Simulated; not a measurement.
# In2Au4Pr2, r2SCAN: a self-consistent calculation at fixed positions

Program: an electronic-structure code (development build), plane waves with its own PAW datasets. The cell matches entry 1510426 of the Crystallography Open Database, at 0.981 times its volume per atom.

## Input

Lengths are in Å, energies in eV and positions fractional. Keys for the starting density, mixing and convergence are left out.

```yaml
crystal:
  lattice:
    - [3.50471014, 3.50471014, 7.00942029]
    - [-3.50471014, 3.50471014, 0.0]
    - [3.50471014, 3.50471014, 0.0]
  atoms:
    - { symbol: In, position: [0.0, 0.0, 0.0] }
    - { symbol: In, position: [0.5, 0.5, 0.0] }
    - { symbol: Au, position: [0.25, 0.0, 0.25] }
    - { symbol: Au, position: [0.75, 0.5, 0.25] }
    - { symbol: Au, position: [0.25, 0.5, 0.75] }
    - { symbol: Au, position: [0.75, 0.0, 0.75] }
    - { symbol: Pr, position: [0.0, 0.5, 0.5], spin: 2.0 }
    - { symbol: Pr, position: [0.5, 0.0, 0.5], spin: -2.0 }
kpoints:
  mp_grid: { grid: [3, 4, 5], shift: [0.0, 0.0, 0.5] }
magnetization:
  spin_polarized: true
scf:
  occupations: { method: methfessel_paxton, width: 0.0301 }
hamiltonian:
  pseudopotentials: { kind: paw }
  xc: r2scan
basis:
  ecutwfc: 500
```

## Result

- Free energy: -77780.8384 eV per cell, -9722.6048 eV per atom (its zero depends on the PAW datasets)
- Energy extrapolated to zero smearing: -77780.8385 eV per cell
- Valence electrons: 128
- k-points at the start of the run: 24
- Spin: collinear
- Total spin moment of the cell: about 0.0 μB

Electrons near each atom are the smooth valence density's integral over a sphere (radii in Å: In 1.40, Au 1.40, Pr 1.40). The spheres may overlap, only waves up to 11 Å⁻¹ are summed, and the values aren't ionic charges. The spin moments are the program's own, from other spheres that don't overlap.

| Atom | Electrons | Spin moment, μB |
|---|---|---|
| In 1 | 11.45 | -0.02 |
| In 2 | 11.45 | 0.02 |
| Au 3 | 17.94 | 0.00 |
| Au 4 | 17.94 | 0.00 |
| Au 5 | 17.94 | 0.00 |
| Au 6 | 17.94 | 0.00 |
| Pr 7 | 10.48 | 2.09 |
| Pr 8 | 10.48 | -2.09 |

Long-wave Fourier components of the smooth valence density, as the integral over the cell of the density times exp(-iG·r), in electrons:

| h k l | d, Å | Re | Im |
|---|---|---|---|
| 0 0 1 | 4.047 | 3.02 | 0.00 |
| 1 1 0 | 4.047 | 3.03 | 0.00 |
| 1 -1 0 | 4.047 | 3.03 | 0.00 |
| 2 0 1 | 4.047 | 3.02 | 0.00 |
| 2 0 0 | 3.505 | -22.4 | 0.00 |
| 1 1 1 | 3.505 | -22.4 | 0.00 |
| 1 -1 1 | 3.505 | -22.4 | 0.00 |
| 3 1 1 | 2.478 | 59.1 | 0.00 |
| 3 -1 1 | 2.478 | 59.1 | 0.00 |
| 1 1 -1 | 2.478 | 59.0 | 0.00 |
| 1 -1 -1 | 2.478 | 59.0 | 0.00 |
| 0 2 0 | 2.478 | 59.0 | 0.00 |
| 2 0 2 | 2.478 | 59.0 | 0.00 |
| 2 0 -1 | 2.113 | 4.57 | 0.00 |

This state isn't known to be the ground state. An open f shell has many self-consistent states, and a run often ends in a higher one.
